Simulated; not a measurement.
# CeSi2Cr2C, PBE: a self-consistent calculation at fixed positions

Program: an electronic-structure code (development build), plane waves with its own PAW datasets. The cell is a crystal's, with a point defect. It was generated, and needn't be a real material.

## Input

Lengths are in Å, energies in eV and positions fractional. Keys for the starting density, mixing and convergence are left out.

```yaml
crystal:
  lattice:
    - [3.934567, 0.057373, -0.010789]
    - [0.057373, 3.953343, -0.040581]
    - [-0.014211, -0.053451, 5.315443]
  atoms:
    - { symbol: Ce, position: [0.995386, 0.009481, 0.014675] }
    - { symbol: Si, position: [0.496777, 0.495582, 0.222195] }
    - { symbol: Cr, position: [0.502279, 0.515084, 0.767962] }
    - { symbol: Cr, position: [0.990304, 0.511899, 0.481626] }
    - { symbol: Si, position: [0.513714, 0.011156, 0.494522] }
    - { symbol: C, position: [0.995243, 0.013693, 0.496197] }
kpoints:
  mp_grid: { grid: [5, 5, 4], shift: [0.0, 0.0, 0.0] }
magnetization:
  spin_polarized: false
scf:
  occupations: { method: fermi_dirac }
  lower_state_search: "off"
hamiltonian:
  pseudopotentials: { kind: paw }
  xc: pbe
basis:
  ecutwfc: 420
```

## Result

- Free energy: -14852.9388 eV per cell, -2475.4898 eV per atom (its zero depends on the PAW datasets)
- Energy extrapolated to zero smearing: -14852.8246 eV per cell
- Valence electrons: 52
- k-points at the start of the run: 51
- Spin: not polarised

Electrons near each atom are the smooth valence density's integral over a sphere (radii in Å: Ce 1.40, Si 1.40, Cr 1.40, C 1.06). The spheres may overlap, only waves up to 11 Å⁻¹ are summed, and the values aren't ionic charges.

| Atom | Electrons |
|---|---|
| Ce 1 | 9.48 |
| Si 2 | 3.86 |
| Cr 3 | 13.67 |
| Cr 4 | 14.20 |
| Si 5 | 4.16 |
| C 6 | 4.01 |

Long-wave Fourier components of the smooth valence density, as its integral over the cell times exp(-iG·r), in electrons:

| h k l | d, Å | Re | Im |
|---|---|---|---|
| 0 0 1 | 5.315 | -7.68 | 7.03 |
| 0 1 0 | 3.951 | -12.3 | 1.00 |
| 1 0 0 | 3.933 | 5.78 | 1.25 |
| 0 1 -1 | 3.202 | 10.6 | 7.22 |
| 1 0 -1 | 3.169 | -7.23 | 9.45 |
| 1 0 1 | 3.154 | -7.39 | -10.7 |
| 0 1 1 | 3.141 | 8.61 | -8.41 |
| 1 1 0 | 2.829 | 6.28 | -0.91 |
| 1 -1 0 | 2.748 | 6.03 | 0.10 |
| 0 0 2 | 2.657 | 5.52 | 3.00 |
| 1 1 -1 | 2.516 | 10.0 | -8.48 |
| 1 1 1 | 2.479 | 11.6 | 7.85 |
| 1 -1 1 | 2.452 | 9.71 | 9.29 |
| 1 -1 -1 | 2.431 | 11.0 | -6.90 |

This state isn't known to be the ground state.
